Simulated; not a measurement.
# C2Se8P2, a composed functional: a self-consistent calculation at fixed positions

Program: an electronic-structure code (development build), plane waves with its own PAW datasets. The cell is a known structure type with other elements put in, at an estimated volume. It was generated, and needn't be a real material.

## Input

Lengths are in Å, energies in eV and positions fractional. Keys for the starting density, mixing and convergence are left out.

```yaml
crystal:
  lattice:
    - [5.682994, 3.792148, 0.0]
    - [5.682994, -3.792148, 0.0]
    - [0.210602, 0.0, -6.416121]
  atoms:
    - { symbol: C, position: [0.5095, 0.4905, 0.0] }
    - { symbol: Se, position: [0.8878, 0.3728, 0.8548] }
    - { symbol: Se, position: [0.6272, 0.1122, 0.1452] }
    - { symbol: Se, position: [0.3656, 0.8468, 0.8066] }
    - { symbol: Se, position: [0.1532, 0.6344, 0.1934] }
    - { symbol: Se, position: [0.6595, 0.6099, 0.3007] }
    - { symbol: Se, position: [0.3901, 0.3405, 0.6993] }
    - { symbol: C, position: [0.0, 0.0, 0.0] }
    - { symbol: P, position: [0.5559, 0.0383, 0.8345] }
    - { symbol: P, position: [0.9617, 0.4441, 0.1655] }
    - { symbol: Se, position: [0.1251, 0.1419, 0.2993] }
    - { symbol: Se, position: [0.8581, 0.8749, 0.7007] }
kpoints:
  mp_grid: { grid: [3, 3, 3], shift: [0.5, 0.5, 0.5] }
magnetization:
  spin_polarized: false
scf:
  occupations: { method: fermi_dirac, width: 0.0131 }
  lower_state_search: "off"
hamiltonian:
  pseudopotentials: { kind: paw }
  xc: { exchange: r2scan, correlation: pbe }
basis:
  ecutwfc: 500
```

## Result

- Free energy: -45831.6150 eV per cell, -3819.3013 eV per atom (its zero depends on the PAW datasets)
- Energy extrapolated to zero smearing: -45831.6120 eV per cell
- Valence electrons: 146
- k-points at the start of the run: 10
- Spin: not polarised

Electrons near each atom are the smooth valence density's integral over a sphere (radii in Å: C 1.06, Se 1.40, P 1.39). The spheres may overlap, only waves up to 11 Å⁻¹ are summed, and the values aren't ionic charges.

| Atom | Electrons |
|---|---|
| C 1 | 3.05 |
| Se 2 | 14.97 |
| Se 3 | 14.97 |
| Se 4 | 15.02 |
| Se 5 | 15.02 |
| Se 6 | 15.07 |
| Se 7 | 15.07 |
| C 8 | 3.05 |
| P 9 | 5.44 |
| P 10 | 5.44 |
| Se 11 | 15.08 |
| Se 12 | 15.08 |

Long-wave Fourier components of the smooth valence density, as its integral over the cell times exp(-iG·r), in electrons:

| h k l | d, Å | Re | Im |
|---|---|---|---|
| 0 0 1 | 6.416 | 20.7 | 0.00 |
| 0 1 0 | 6.308 | 0.09 | -3.53 |
| 1 0 0 | 6.308 | 0.09 | 3.53 |
| 1 1 0 | 5.680 | -1.10 | 0.00 |
| 0 1 1 | 4.540 | -0.40 | 5.29 |
| 1 0 1 | 4.540 | -0.40 | -5.29 |
| 0 1 -1 | 4.458 | 0.78 | -12.5 |
| 1 0 -1 | 4.458 | 0.78 | 12.5 |
| 1 1 1 | 4.324 | -1.33 | 0.00 |
| 1 1 -1 | 4.185 | 13.8 | 0.00 |
| 1 -1 0 | 3.792 | -0.35 | 0.46 |
| 1 2 0 | 3.388 | -0.35 | 15.2 |
| 2 1 0 | 3.388 | -0.35 | -15.2 |
| 1 -1 1 | 3.265 | -32.8 | 3.63 |

This state isn't known to be the ground state.
